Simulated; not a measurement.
# Sc6Br3ClF12Rb4K2, BLYP: a self-consistent calculation at fixed positions

Program: an electronic-structure code (development build), plane waves with its own PAW datasets. The cell is a stack of two films. It was generated, and needn't be a real material.

## Input

Lengths are in Å, energies in eV and positions fractional. Keys for the starting density, mixing and convergence are left out.

```yaml
crystal:
  lattice:
    - [6.215196, 0.02791, -0.014434]
    - [-0.02791, -6.36403, -0.000779]
    - [-0.036687, 0.00198, 16.104322]
  atoms:
    - { symbol: Sc, position: [0.982976, 0.422757, 0.272836] }
    - { symbol: Sc, position: [0.473913, 0.362601, 0.102272] }
    - { symbol: Sc, position: [0.506612, 0.864081, 0.280533] }
    - { symbol: Sc, position: [0.068627, 0.937013, 0.092537] }
    - { symbol: Br, position: [0.946789, 0.321219, 0.085809] }
    - { symbol: Br, position: [0.016276, 0.879112, 0.280938] }
    - { symbol: Br, position: [0.4334, 0.38358, 0.288743] }
    - { symbol: Cl, position: [0.475882, 0.867345, 0.097327] }
    - { symbol: Sc, position: [0.176732, 0.893775, 0.485694] }
    - { symbol: Sc, position: [0.613938, 0.334394, 0.768293] }
    - { symbol: F, position: [0.619538, 0.300511, 0.643187] }
    - { symbol: F, position: [0.159956, 0.857454, 0.932618] }
    - { symbol: F, position: [0.181595, 0.822552, 0.614047] }
    - { symbol: F, position: [0.641706, 0.34642, 0.888052] }
    - { symbol: F, position: [0.391451, 0.073444, 0.47863] }
    - { symbol: F, position: [0.845998, 0.541786, 0.76878] }
    - { symbol: F, position: [0.909335, 0.994709, 0.480603] }
    - { symbol: F, position: [0.396198, 0.518602, 0.773838] }
    - { symbol: F, position: [0.951267, 0.621799, 0.46233] }
    - { symbol: F, position: [0.456375, 0.106559, 0.774754] }
    - { symbol: F, position: [0.388087, 0.647386, 0.469444] }
    - { symbol: F, position: [0.891558, 0.155487, 0.774613] }
    - { symbol: Rb, position: [0.160989, 0.331949, 0.621929] }
    - { symbol: Rb, position: [0.684868, 0.844118, 0.916131] }
    - { symbol: Rb, position: [0.662268, 0.841639, 0.613626] }
    - { symbol: Rb, position: [0.113609, 0.339353, 0.908411] }
    - { symbol: K, position: [0.665055, 0.328888, 0.478948] }
    - { symbol: K, position: [0.12441, 0.854848, 0.775137] }
kpoints:
  mp_grid: { grid: [3, 3, 2], shift: [0.0, 0.0, 0.0] }
magnetization:
  spin_polarized: false
scf:
  occupations: { method: fermi_dirac }
  lower_state_search: "off"
hamiltonian:
  pseudopotentials: { kind: paw }
  xc: blyp
basis:
  ecutwfc: 420
```

## Result

- Free energy: -48287.8053 eV per cell, -1724.5645 eV per atom (its zero depends on the PAW datasets)
- Energy extrapolated to zero smearing: -48287.5198 eV per cell
- Valence electrons: 232
- k-points at the start of the run: 10
- Spin: not polarised

Electrons near each atom are the smooth valence density's integral over a sphere (radii in Å: Sc 1.40, Br 1.40, Cl 1.28, F 0.96, Rb 1.40, K 1.40). The spheres may overlap, only waves up to 11 Å⁻¹ are summed, and the values aren't ionic charges.

| Atom | Electrons |
|---|---|
| Sc 1 | 9.36 |
| Sc 2 | 9.36 |
| Sc 3 | 9.33 |
| Sc 4 | 9.47 |
| Br 5 | 6.16 |
| Br 6 | 6.07 |
| Br 7 | 6.08 |
| Cl 8 | 6.21 |
| Sc 9 | 10.76 |
| Sc 10 | 11.36 |
| F 11 | 6.72 |
| F 12 | 6.64 |
| F 13 | 6.69 |
| F 14 | 6.73 |
| F 15 | 6.81 |
| F 16 | 6.74 |
| F 17 | 6.78 |
| F 18 | 6.78 |
| F 19 | 6.67 |
| F 20 | 6.81 |
| F 21 | 6.69 |
| F 22 | 6.73 |
| Rb 23 | 7.43 |
| Rb 24 | 7.44 |
| Rb 25 | 7.44 |
| Rb 26 | 7.47 |
| K 27 | 7.90 |
| K 28 | 7.91 |

Long-wave Fourier components of the smooth valence density, as its integral over the cell times exp(-iG·r), in electrons:

| h k l | d, Å | Re | Im |
|---|---|---|---|
| 0 0 1 | 16.104 | -13.6 | 24.1 |
| 0 0 2 | 8.052 | -5.05 | 4.20 |
| 0 1 0 | 6.364 | 6.78 | -5.28 |
| 1 0 0 | 6.215 | -3.29 | -6.11 |
| 0 1 -1 | 5.919 | -17.9 | -7.01 |
| 0 1 1 | 5.918 | 10.0 | -15.7 |
| 1 0 -1 | 5.807 | 10.9 | 8.86 |
| 1 0 1 | 5.789 | -9.26 | -1.59 |
| 0 0 3 | 5.368 | -31.8 | -16.2 |
| 0 1 -2 | 4.994 | 22.6 | 22.4 |
| 0 1 2 | 4.992 | 15.4 | 9.89 |
| 1 0 -2 | 4.931 | 16.2 | -15.3 |
| 1 0 2 | 4.909 | 2.68 | -8.71 |
| 1 -1 0 | 4.466 | -11.6 | -31.9 |

This state isn't known to be the ground state.
